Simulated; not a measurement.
# Sb6Yb8, r2SCAN: a self-consistent calculation at fixed positions

Program: an electronic-structure code (development build), plane waves with its own PAW datasets. The cell is a slab in vacuum. It was generated, and needn't be a real material.

## Input

Lengths are in Å, energies in eV and positions fractional. Keys for the starting density, mixing and convergence are left out.

```yaml
crystal:
  lattice:
    - [11.908469, 0.0, 0.0]
    - [-0.126775, 8.304094, 0.0]
    - [0.0, 0.0, 19.68707264]
  atoms:
    - { symbol: Sb, position: [0.028098, 0.444509, 0.48180057] }
    - { symbol: Sb, position: [0.934464, 0.986783, 0.5682446] }
    - { symbol: Sb, position: [0.388161, 0.645341, 0.54211618] }
    - { symbol: Sb, position: [0.707979, 0.469892, 0.5571607] }
    - { symbol: Sb, position: [0.249013, 0.163923, 0.52360542] }
    - { symbol: Sb, position: [0.619338, 0.971417, 0.49096479] }
    - { symbol: Yb, position: [0.069137, 0.111123, 0.4317554] }
    - { symbol: Yb, position: [0.506566, 0.254668, 0.54158006] }
    - { symbol: Yb, position: [0.165452, 0.789367, 0.53948425] }
    - { symbol: Yb, position: [0.820984, 0.742732, 0.47118944] }
    - { symbol: Yb, position: [0.255316, 0.425432, 0.43404202] }
    - { symbol: Yb, position: [0.569133, 0.591678, 0.43368203] }
    - { symbol: Yb, position: [0.80916, 0.243543, 0.47845794] }
    - { symbol: Yb, position: [0.40778, 0.936771, 0.4458567] }
kpoints:
  mp_grid: { grid: [2, 2, 1], shift: [0.0, 0.5, 0.0] }
magnetization:
  spin_polarized: false
scf:
  occupations: { method: fermi_dirac, width: 0.0185 }
  lower_state_search: standard
hamiltonian:
  pseudopotentials: { kind: paw }
  xc: r2scan
efield:
  axis: 3
  dipole_correction: true
  amplitude: -0.299
basis:
  ecutwfc: 500
```

## Result

- Free energy: -149444.0103 eV per cell, -10674.5722 eV per atom (its zero depends on the PAW datasets)
- Energy extrapolated to zero smearing: -149444.0002 eV per cell
- Valence electrons: 282
- k-points at the start of the run: 2
- Spin: not polarised

Electrons near each atom are the smooth valence density's integral over a sphere (radii in Å: Sb 1.40, Yb 1.40). The spheres may overlap, only waves up to 11 Å⁻¹ are summed, and the values aren't ionic charges.

| Atom | Electrons |
|---|---|
| Sb 1 | 13.20 |
| Sb 2 | 13.08 |
| Sb 3 | 13.19 |
| Sb 4 | 13.26 |
| Sb 5 | 13.29 |
| Sb 6 | 13.31 |
| Yb 7 | 22.10 |
| Yb 8 | 22.03 |
| Yb 9 | 21.97 |
| Yb 10 | 21.99 |
| Yb 11 | 22.11 |
| Yb 12 | 22.04 |
| Yb 13 | 22.08 |
| Yb 14 | 22.13 |

Long-wave Fourier components of the smooth valence density, as its integral over the cell times exp(-iG·r), in electrons:

| h k l | d, Å | Re | Im |
|---|---|---|---|
| 0 0 1 | 19.687 | -266 | -17.1 |
| 1 0 0 | 11.907 | -10.9 | -8.93 |
| 1 0 1 | 10.188 | 5.43 | 7.95 |
| 1 0 -1 | 10.188 | 15.0 | 6.28 |
| 0 0 2 | 9.844 | 221 | 30.4 |
| 0 1 0 | 8.304 | 3.16 | -9.01 |
| 0 1 1 | 7.651 | -5.38 | 11.9 |
| 0 1 -1 | 7.651 | -1.58 | 5.18 |
| 1 0 2 | 7.587 | -1.42 | -2.72 |
| 1 0 -2 | 7.587 | -15.1 | -1.39 |
| 1 -1 0 | 6.861 | 20.0 | 0.56 |
| 1 1 0 | 6.763 | 17.0 | -17.9 |
| 0 0 3 | 6.562 | -159 | -37.3 |
| 1 -1 1 | 6.479 | 4.52 | -9.35 |

This state isn't known to be the ground state.
